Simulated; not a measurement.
# Sb4Pd2Nd2, PBEsol: a self-consistent calculation at fixed positions

Program: an electronic-structure code (development build), plane waves with its own PAW datasets. The cell is strained, with displaced atoms. It was generated, and needn't be a real material.

## Input

Lengths are in Å, energies in eV and positions fractional. Keys for the starting density, mixing and convergence are left out.

```yaml
crystal:
  lattice:
    - [4.373863, 0.138443, -0.028054]
    - [0.138443, 4.336373, 0.152475]
    - [-0.06131, 0.333222, 9.888882]
  atoms:
    - { symbol: Sb, position: [0.744612, 0.221277, 0.496757] }
    - { symbol: Sb, position: [0.194847, 0.744542, 0.487495] }
    - { symbol: Pd, position: [0.792811, 0.234777, 0.989867] }
    - { symbol: Pd, position: [0.294401, 0.783537, 0.998433] }
    - { symbol: Nd, position: [0.274915, 0.221286, 0.259882] }
    - { symbol: Nd, position: [0.715816, 0.732606, 0.748663] }
    - { symbol: Sb, position: [0.215148, 0.24807, 0.645544] }
    - { symbol: Sb, position: [0.764069, 0.741132, 0.347721] }
kpoints:
  mp_grid: { grid: [4, 4, 2], shift: [0.0, 0.0, 0.0] }
magnetization:
  spin_polarized: false
scf:
  occupations: { method: cold, width: 0.012 }
  lower_state_search: "off"
hamiltonian:
  pseudopotentials: { kind: paw }
  xc: pbesol
basis:
  ecutwfc: 420
```

## Result

- Free energy: -53907.2003 eV per cell, -6738.4000 eV per atom (its zero depends on the PAW datasets)
- Energy extrapolated to zero smearing: -53907.2002 eV per cell
- Valence electrons: 124
- k-points at the start of the run: 20
- Spin: not polarised

Electrons near each atom are the smooth valence density's integral over a sphere (radii in Å: Sb 1.40, Pd 1.40, Nd 1.40). The spheres may overlap, only waves up to 11 Å⁻¹ are summed, and the values aren't ionic charges.

| Atom | Electrons |
|---|---|
| Sb 1 | 13.72 |
| Sb 2 | 13.81 |
| Pd 3 | 16.99 |
| Pd 4 | 16.99 |
| Nd 5 | 11.64 |
| Nd 6 | 11.57 |
| Sb 7 | 13.53 |
| Sb 8 | 13.71 |

Long-wave Fourier components of the smooth valence density, as its integral over the cell times exp(-iG·r), in electrons:

| h k l | d, Å | Re | Im |
|---|---|---|---|
| 0 0 1 | 9.870 | -11.3 | -0.46 |
| 0 0 2 | 4.935 | 26.8 | 5.44 |
| 1 0 0 | 4.367 | 3.32 | 0.83 |
| 0 1 0 | 4.322 | 6.27 | -0.01 |
| 0 1 1 | 4.064 | 4.25 | -1.38 |
| 1 0 -1 | 4.017 | -3.98 | -0.46 |
| 1 0 1 | 3.970 | -6.58 | 0.58 |
| 0 1 -1 | 3.862 | 1.13 | 2.28 |
| 0 1 2 | 3.369 | -12.1 | -1.16 |
| 1 0 -2 | 3.296 | 21.6 | 0.29 |
| 0 0 3 | 3.290 | 25.7 | 0.93 |
| 1 0 2 | 3.245 | -12.3 | -0.69 |
| 1 1 0 | 3.175 | 8.30 | -6.60 |
| 0 1 -2 | 3.145 | 20.8 | -0.79 |

This state isn't known to be the ground state.
